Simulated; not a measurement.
# YS2Pb3, a composed functional: a self-consistent calculation at fixed positions

Program: an electronic-structure code (development build), plane waves with its own PAW datasets. The cell is a known structure type with other elements put in, at an estimated volume, with no exact symmetry. It was generated, and needn't be a real material.

## Input

Lengths are in Å, energies in eV and positions fractional. Keys for the starting density, mixing and convergence are left out.

```yaml
crystal:
  lattice:
    - [7.31317022, 0.29743734, 0.09446286]
    - [-3.39899558, 5.89566009, -0.18678349]
    - [0.05218665, -0.08902256, 3.96256192]
  atoms:
    - { symbol: "Y", position: [0.007535, 0.978791, 0.968111] }
    - { symbol: S, position: [0.330939, 0.667843, 0.027831] }
    - { symbol: S, position: [0.661086, 0.320543, 0.932947] }
    - { symbol: Pb, position: [0.477485, 0.979225, 0.46276] }
    - { symbol: Pb, position: [0.474617, 0.505028, 0.565903] }
    - { symbol: Pb, position: [0.990294, 0.504943, 0.445106] }
kpoints:
  mp_grid: { grid: [3, 3, 5], shift: [0.0, 0.0, 0.0] }
magnetization:
  spin_polarized: false
scf:
  occupations: { method: tetrahedron }
  lower_state_search: "off"
hamiltonian:
  pseudopotentials: { kind: paw }
  xc: { exchange: rpbe, correlation: pbe }
basis:
  ecutwfc: 420
```

## Result

- Free energy: -41430.9545 eV per cell, -6905.1591 eV per atom (its zero depends on the PAW datasets)
- Valence electrons: 65
- k-points at the start of the run: 23
- Spin: not polarised

Electrons near each atom are the smooth valence density's integral over a sphere (radii in Å: Y 1.40, S 1.32, Pb 1.40). The spheres may overlap, only waves up to 11 Å⁻¹ are summed, and the values aren't ionic charges.

| Atom | Electrons |
|---|---|
| Y 1 | 8.61 |
| S 2 | 5.47 |
| S 3 | 5.29 |
| Pb 4 | 12.04 |
| Pb 5 | 12.03 |
| Pb 6 | 11.95 |

Long-wave Fourier components of the smooth valence density, as its integral over the cell times exp(-iG·r), in electrons:

| h k l | d, Å | Re | Im |
|---|---|---|---|
| 1 0 0 | 6.484 | -7.94 | -3.37 |
| 0 1 0 | 6.024 | -7.73 | 3.20 |
| 1 -1 0 | 6.018 | -8.53 | -0.52 |
| 0 0 1 | 3.958 | -13.4 | 0.59 |
| 1 1 0 | 3.650 | 4.50 | -0.56 |
| 2 -1 0 | 3.646 | 4.65 | -4.42 |
| 1 -2 0 | 3.399 | 3.64 | -1.99 |
| 0 1 -1 | 3.382 | 8.40 | 0.89 |
| 1 -1 1 | 3.382 | 11.6 | 7.28 |
| 1 0 1 | 3.379 | 9.10 | -2.15 |
| 1 0 -1 | 3.378 | 11.3 | 4.84 |
| 2 0 0 | 3.242 | 26.1 | 4.99 |
| 0 1 1 | 3.239 | 11.4 | -2.19 |
| 1 -1 -1 | 3.237 | 9.47 | -9.75 |

This state isn't known to be the ground state.
